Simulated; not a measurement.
# Ir2CB2Ce, r2SCAN +U: a self-consistent calculation at fixed positions

Program: an electronic-structure code (development build), plane waves with its own PAW datasets. The cell is strained, with displaced atoms. It was generated, and needn't be a real material.

## Input

Lengths are in Å, energies in eV and positions fractional. Keys for the starting density, mixing and convergence are left out.

```yaml
crystal:
  lattice:
    - [0.027017, 3.759408, -0.01388]
    - [3.725765, 0.027017, 0.048597]
    - [1.811007, 1.911888, -5.112228]
  atoms:
    - { symbol: Ir, position: [0.799555, 0.234769, 0.490937], spin: 1.0 }
    - { symbol: Ir, position: [0.251361, 0.70893, 0.530049], spin: 1.0 }
    - { symbol: C, position: [0.993705, 0.994139, 0.976542] }
    - { symbol: B, position: [0.196111, 0.162582, 0.6981] }
    - { symbol: B, position: [0.883086, 0.890726, 0.282568] }
    - { symbol: Ce, position: [0.483998, 0.493584, 0.037155], spin: 1.0 }
kpoints:
  mp_grid: { grid: [5, 5, 4], shift: [0.5, 0.5, 0.0] }
magnetization:
  spin_polarized: true
scf:
  occupations: { method: gaussian, width: 0.0258 }
hamiltonian:
  pseudopotentials: { kind: paw }
  xc: r2scan
  hubbard:
    projectors: all-electron-ortho-atomic
    sites: [{ species: Ce, l: f, u_eff: 3.15 }]
basis:
  ecutwfc: 500
```

## Result

- Free energy: -31053.8416 eV per cell, -5175.6403 eV per atom (its zero depends on the PAW datasets)
- Energy extrapolated to zero smearing: -31053.8414 eV per cell
- Valence electrons: 56
- k-points at the start of the run: 51
- Spin: collinear
- Total spin moment of the cell: about 0.8 μB

Electrons near each atom are the smooth valence density's integral over a sphere (radii in Å: Ir 1.40, C 1.06, B 1.15, Ce 1.40). The spheres may overlap, only waves up to 11 Å⁻¹ are summed, and the values aren't ionic charges. The spin moments are the program's own, from other spheres that don't overlap.

| Atom | Electrons | Spin moment, μB |
|---|---|---|
| Ir 1 | 16.70 | -0.01 |
| Ir 2 | 16.67 | -0.01 |
| C 3 | 4.22 | -0.04 |
| B 4 | 4.01 | 0.00 |
| B 5 | 3.52 | 0.00 |
| Ce 6 | 9.46 | 0.85 |

Eigenvalues of the Hubbard occupation matrices (spin up; spin down):

- Ce 6 4f: 0.01 0.01 0.01 0.01 0.02 0.03 0.90; 0.01 0.01 0.01 0.01 0.01 0.02 0.03

Long-wave Fourier components of the smooth valence density, as its integral over the cell times exp(-iG·r), in electrons:

| h k l | d, Å | Re | Im |
|---|---|---|---|
| 0 0 1 | 5.128 | -17.5 | 0.29 |
| 1 0 1 | 3.538 | -1.44 | 1.05 |
| 0 1 0 | 3.530 | -2.66 | -0.85 |
| 1 0 0 | 3.521 | 2.26 | -1.53 |
| 0 1 1 | 3.472 | -1.96 | 1.34 |
| 1 1 1 | 2.665 | -9.65 | 0.12 |
| 1 -1 0 | 2.627 | -8.46 | 5.84 |
| 0 0 2 | 2.564 | 19.2 | -3.22 |
| 0 1 -1 | 2.552 | 0.30 | 0.07 |
| 1 0 2 | 2.539 | -4.51 | 2.55 |
| 1 0 -1 | 2.520 | -7.33 | -0.24 |
| 0 1 2 | 2.487 | -0.19 | 2.19 |
| 1 1 0 | 2.378 | 18.9 | 0.93 |
| 1 -1 1 | 2.361 | 18.0 | -6.00 |

This state isn't known to be the ground state. An open f shell has many self-consistent states, and a run often ends in a higher one.
